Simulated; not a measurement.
# Os2Tl4, a composed functional: a self-consistent calculation at fixed positions

Program: an electronic-structure code (development build), plane waves with its own PAW datasets. The cell is a known structure type with other elements put in, at an estimated volume. It was generated, and needn't be a real material.

## Input

Lengths are in Å, energies in eV and positions fractional. Keys for the starting density, mixing and convergence are left out.

```yaml
crystal:
  lattice:
    - [0.0, 0.0, 5.566932]
    - [3.412184, -3.412184, 2.783466]
    - [3.412184, 3.412184, -2.783466]
  atoms:
    - { symbol: Os, position: [0.25, 0.0, 0.0] }
    - { symbol: Os, position: [0.75, 0.0, 0.0] }
    - { symbol: Tl, position: [0.6608, 0.5, 0.8216] }
    - { symbol: Tl, position: [0.1608, 0.1784, 0.5] }
    - { symbol: Tl, position: [0.3392, 0.5, 0.1784] }
    - { symbol: Tl, position: [0.8392, 0.8216, 0.5] }
kpoints:
  mp_grid: { grid: [3, 2, 2], shift: [0, 0, 0] }
magnetization:
  spin_polarized: false
scf:
  occupations: { method: fermi_dirac, width: 0.0108 }
hamiltonian:
  pseudopotentials: { kind: paw }
  xc:
    exchange: pbe
    correlation: pbe
    exx: { coeff: 0.468, omega: 0.271 }
basis:
  ecutwfc: 420
```

## Result

The hybrid ran on the mesh above. Its free energy and density were then corrected to a 4×4×4 mesh, by adding the change that a PBE run showed between the two meshes.

- Free energy: -68573.1767 eV per cell, -11428.8628 eV per atom (its zero depends on the PAW datasets)
- Valence electrons: 84
- k-points at the start of the run: 6
- Spin: not polarised

Electrons near each atom are the smooth valence density's integral over a sphere (radii in Å: Os 1.40, Tl 1.40). The spheres may overlap, only waves up to 11 Å⁻¹ are summed, and the values aren't ionic charges.

| Atom | Electrons |
|---|---|
| Os 1 | 14.69 |
| Os 2 | 14.69 |
| Tl 3 | 11.35 |
| Tl 4 | 11.35 |
| Tl 5 | 11.35 |
| Tl 6 | 11.35 |

Long-wave Fourier components of the smooth valence density, as its integral over the cell times exp(-iG·r), in electrons:

| h k l | d, Å | Re | Im |
|---|---|---|---|
| 0 0 1 | 4.826 | 14.2 | 0.00 |
| 0 1 0 | 4.826 | 14.2 | 0.00 |
| 0 1 1 | 3.412 | 6.85 | 0.00 |
| 0 1 -1 | 3.412 | 6.83 | 0.00 |
| 2 1 -1 | 2.784 | 8.70 | 0.00 |
| 1 0 1 | 2.676 | -18.5 | 0.00 |
| 1 0 -2 | 2.676 | 18.5 | 0.00 |
| 1 1 1 | 2.676 | 18.5 | 0.00 |
| 1 1 -2 | 2.676 | -18.5 | 0.00 |
| 1 2 0 | 2.676 | -18.5 | 0.00 |
| 1 2 -1 | 2.676 | 18.5 | 0.00 |
| 1 -1 0 | 2.676 | 18.5 | 0.00 |
| 1 -1 -1 | 2.676 | -18.5 | 0.00 |
| 0 0 2 | 2.413 | 17.4 | 0.00 |

This state isn't known to be the ground state.
